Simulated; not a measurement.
# Y2Si2O7, r2SCAN: a self-consistent calculation at fixed positions

Program: an electronic-structure code (development build), plane waves with its own PAW datasets. The cell is disordered. It was generated, and needn't be a real material.

## Input

Lengths are in Å, energies in eV and positions fractional. Keys for the starting density, mixing and convergence are left out.

```yaml
crystal:
  lattice:
    - [5.293963, -0.028099, -0.713727]
    - [-0.368157, 6.223212, -0.457758]
    - [-0.678005, -0.132132, 4.807486]
  atoms:
    - { symbol: "Y", position: [0.236222, 0.521345, 0.988526] }
    - { symbol: "Y", position: [0.852861, 0.232305, 0.340035] }
    - { symbol: Si, position: [0.547772, 0.843852, 0.539436] }
    - { symbol: Si, position: [0.992459, 0.966164, 0.84194] }
    - { symbol: O, position: [0.30849, 0.152478, 0.688823] }
    - { symbol: O, position: [0.405442, 0.993837, 0.052865] }
    - { symbol: O, position: [0.859562, 0.652477, 0.256973] }
    - { symbol: O, position: [0.662294, 0.157944, 0.774989] }
    - { symbol: O, position: [0.672842, 0.826716, 6.6e-05] }
    - { symbol: O, position: [0.702177, 0.464206, 0.892892] }
    - { symbol: O, position: [0.164404, 0.89192, 0.274492] }
kpoints:
  mp_grid: { grid: [4, 3, 4], shift: [0.0, 0.5, 0.0] }
magnetization:
  spin_polarized: false
scf:
  occupations: { method: fermi_dirac, width: 0.0824 }
  lower_state_search: "off"
hamiltonian:
  pseudopotentials: { kind: paw }
  xc: r2scan
basis:
  ecutwfc: 500
```

## Result

- Free energy: -12960.6204 eV per cell, -1178.2382 eV per atom (its zero depends on the PAW datasets)
- Energy extrapolated to zero smearing: -12960.5768 eV per cell
- Valence electrons: 72
- k-points at the start of the run: 26
- Spin: not polarised

Electrons near each atom are the smooth valence density's integral over a sphere (radii in Å: Y 1.40, Si 1.40, O 0.95). The spheres may overlap, only waves up to 11 Å⁻¹ are summed, and the values aren't ionic charges.

| Atom | Electrons |
|---|---|
| Y 1 | 8.55 |
| Y 2 | 8.62 |
| Si 3 | 3.03 |
| Si 4 | 3.27 |
| O 5 | 5.48 |
| O 6 | 5.44 |
| O 7 | 5.38 |
| O 8 | 5.52 |
| O 9 | 5.47 |
| O 10 | 5.41 |
| O 11 | 5.49 |

Long-wave Fourier components of the smooth valence density, as the integral over the cell of the density times exp(-iG·r), in electrons:

| h k l | d, Å | Re | Im |
|---|---|---|---|
| 0 1 0 | 6.204 | 6.94 | -1.70 |
| 1 0 0 | 5.126 | -1.52 | 5.33 |
| 0 0 1 | 4.647 | 14.6 | -2.14 |
| 1 -1 0 | 4.121 | -7.65 | -4.89 |
| 1 0 -1 | 4.045 | -7.34 | 10.5 |
| 0 1 -1 | 3.933 | -14.7 | 6.83 |
| 1 1 0 | 3.801 | -3.20 | -2.84 |
| 0 1 1 | 3.537 | 5.33 | 6.79 |
| 1 1 -1 | 3.438 | 0.31 | 6.62 |
| 1 -1 -1 | 3.341 | -0.05 | -1.08 |
| 0 2 0 | 3.102 | 2.40 | -3.63 |
| 1 0 1 | 3.048 | -6.60 | -10.7 |
| 1 -1 1 | 2.877 | -1.84 | 5.18 |
| 1 -2 0 | 2.756 | -4.71 | -10.4 |

This state isn't known to be the ground state.
